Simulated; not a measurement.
# O12V4Sm4, a composed functional: a self-consistent calculation at fixed positions

Program: an electronic-structure code (development build), plane waves with its own PAW datasets. The cell is disordered. It was generated, and needn't be a real material.

## Input

Lengths are in Å, energies in eV and positions fractional. Keys for the starting density, mixing and convergence are left out.

```yaml
crystal:
  lattice:
    - [6.549564, 0.212072, -0.901649]
    - [0.615052, 6.107456, 0.264868]
    - [-0.161979, 0.016577, 6.22138]
  atoms:
    - { symbol: O, position: [0.57747, 0.897156, 0.990448] }
    - { symbol: O, position: [0.947446, 0.877699, 0.765829] }
    - { symbol: O, position: [0.82348, 0.917015, 0.522912] }
    - { symbol: O, position: [0.748335, 0.391674, 0.887132] }
    - { symbol: O, position: [0.151044, 0.205163, 0.376475] }
    - { symbol: O, position: [0.869733, 0.526857, 0.74252] }
    - { symbol: O, position: [0.228657, 0.055968, 0.604993] }
    - { symbol: O, position: [0.324991, 0.997901, 0.402063] }
    - { symbol: O, position: [0.526902, 0.949624, 0.302337] }
    - { symbol: O, position: [0.262956, 0.43509, 0.383456] }
    - { symbol: O, position: [0.474309, 0.453047, 0.285604] }
    - { symbol: O, position: [0.698381, 0.862706, 0.78603] }
    - { symbol: V, position: [0.293924, 0.760132, 0.179848] }
    - { symbol: V, position: [0.600965, 0.672113, 0.519968] }
    - { symbol: V, position: [0.949703, 0.485602, 0.430093] }
    - { symbol: V, position: [0.909897, 0.686949, 0.044453] }
    - { symbol: Sm, position: [0.25839, 0.638124, 0.740614] }
    - { symbol: Sm, position: [0.772166, 0.146195, 0.194877] }
    - { symbol: Sm, position: [0.548528, 0.213179, 0.61232] }
    - { symbol: Sm, position: [0.123345, 0.194496, 0.920278] }
kpoints:
  mp_grid: { grid: [3, 3, 3], shift: [0.5, 0.5, 0.5] }
magnetization:
  spin_polarized: false
scf:
  occupations: { method: fermi_dirac, width: 0.0212 }
  lower_state_search: "off"
hamiltonian:
  pseudopotentials: { kind: paw }
  xc: { exchange: pbe, correlation: lda }
basis:
  ecutwfc: 420
```

## Result

- Free energy: -51867.5806 eV per cell, -2593.3790 eV per atom (its zero depends on the PAW datasets)
- Energy extrapolated to zero smearing: -51867.5426 eV per cell
- Valence electrons: 188
- k-points at the start of the run: 14
- Spin: not polarised

Electrons near each atom are the smooth valence density's integral over a sphere (radii in Å: O 0.95, V 1.40, Sm 1.40). The spheres may overlap, only waves up to 11 Å⁻¹ are summed, and the values aren't ionic charges.

| Atom | Electrons |
|---|---|
| O 1 | 5.58 |
| O 2 | 5.68 |
| O 3 | 5.63 |
| O 4 | 5.69 |
| O 5 | 5.72 |
| O 6 | 5.73 |
| O 7 | 5.76 |
| O 8 | 5.84 |
| O 9 | 5.77 |
| O 10 | 5.66 |
| O 11 | 5.65 |
| O 12 | 5.71 |
| V 13 | 12.32 |
| V 14 | 12.45 |
| V 15 | 12.38 |
| V 16 | 12.23 |
| Sm 17 | 13.95 |
| Sm 18 | 13.91 |
| Sm 19 | 13.95 |
| Sm 20 | 13.84 |

Long-wave Fourier components of the smooth valence density, as the integral over the cell of the density times exp(-iG·r), in electrons:

| h k l | d, Å | Re | Im |
|---|---|---|---|
| 1 0 0 | 6.469 | 1.15 | 3.87 |
| 0 0 1 | 6.128 | -14.7 | 2.01 |
| 0 1 0 | 6.083 | 0.82 | 7.54 |
| 1 0 -1 | 4.879 | 21.7 | -1.99 |
| 1 1 0 | 4.761 | -11.5 | -1.40 |
| 0 1 1 | 4.464 | 2.05 | 2.73 |
| 0 1 -1 | 4.184 | 11.5 | 9.70 |
| 1 -1 0 | 4.162 | -9.65 | 5.38 |
| 1 0 1 | 4.115 | 14.5 | 10.3 |
| 1 1 -1 | 3.901 | 12.5 | 5.21 |
| 1 -1 -1 | 3.717 | -15.3 | -9.17 |
| 1 1 1 | 3.633 | 3.11 | -3.87 |
| 2 0 0 | 3.234 | -13.6 | 0.90 |
| 1 -1 1 | 3.222 | 5.61 | 15.8 |

This state isn't known to be the ground state. Spin polarisation was switched off, and a magnetic state may lie much lower.
